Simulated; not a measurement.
# LaNi2Si2, PBE: a self-consistent calculation at fixed positions

Program: an electronic-structure code (development build), plane waves with its own PAW datasets. The cell is a known structure type with other elements put in, then strained and with its atoms displaced. It was generated, and needn't be a real material.

## Input

Lengths are in Å, energies in eV and positions fractional. Keys for the starting density, mixing and convergence are left out.

```yaml
crystal:
  lattice:
    - [4.143579, 0.067713, -0.010644]
    - [-2.013149, 3.546539, -0.056766]
    - [-0.017029, -0.114705, 6.753206]
  atoms:
    - { symbol: La, position: [0.016462, 0.013415, 0.00312] }
    - { symbol: Ni, position: [0.342299, 0.672152, 0.639754] }
    - { symbol: Ni, position: [0.667228, 0.335082, 0.354463] }
    - { symbol: Si, position: [0.328407, 0.666171, 0.262568] }
    - { symbol: Si, position: [0.657985, 0.3353, 0.745148] }
kpoints:
  mp_grid: { grid: [5, 5, 3], shift: [0.0, 0.5, 0.0] }
magnetization:
  spin_polarized: false
scf:
  occupations: { method: fermi_dirac }
  lower_state_search: "off"
hamiltonian:
  pseudopotentials: { kind: paw }
  xc: pbe
basis:
  ecutwfc: 420
```

## Result

- Free energy: -19202.4351 eV per cell, -3840.4870 eV per atom (its zero depends on the PAW datasets)
- Energy extrapolated to zero smearing: -19202.3714 eV per cell
- Valence electrons: 55
- k-points at the start of the run: 38
- Spin: not polarised

Electrons near each atom are the smooth valence density's integral over a sphere (radii in Å: La 1.40, Ni 1.38, Si 1.40). The spheres may overlap, only waves up to 11 Å⁻¹ are summed, and the values aren't ionic charges.

| Atom | Electrons |
|---|---|
| La 1 | 8.29 |
| Ni 2 | 17.45 |
| Ni 3 | 17.46 |
| Si 4 | 3.38 |
| Si 5 | 3.33 |

Long-wave Fourier components of the smooth valence density, as its integral over the cell times exp(-iG·r), in electrons:

| h k l | d, Å | Re | Im |
|---|---|---|---|
| 0 0 1 | 6.750 | -12.7 | -0.55 |
| 1 0 0 | 3.636 | -11.8 | -0.17 |
| 0 1 0 | 3.577 | -10.8 | -0.11 |
| 1 -1 0 | 3.535 | -10.6 | -0.07 |
| 0 0 2 | 3.375 | -4.34 | -0.29 |
| 1 0 -1 | 3.230 | -2.85 | 0.24 |
| 0 1 -1 | 3.207 | 29.9 | -1.47 |
| 1 0 1 | 3.174 | 29.9 | -0.91 |
| 1 -1 1 | 3.149 | -4.14 | -0.23 |
| 0 1 1 | 3.117 | -4.23 | -0.45 |
| 1 -1 -1 | 3.115 | 29.5 | -0.85 |
| 1 0 -2 | 2.500 | 26.5 | -1.66 |
| 0 1 -2 | 2.498 | -14.8 | 0.98 |
| 1 -1 2 | 2.458 | 26.4 | 0.52 |

This state isn't known to be the ground state.
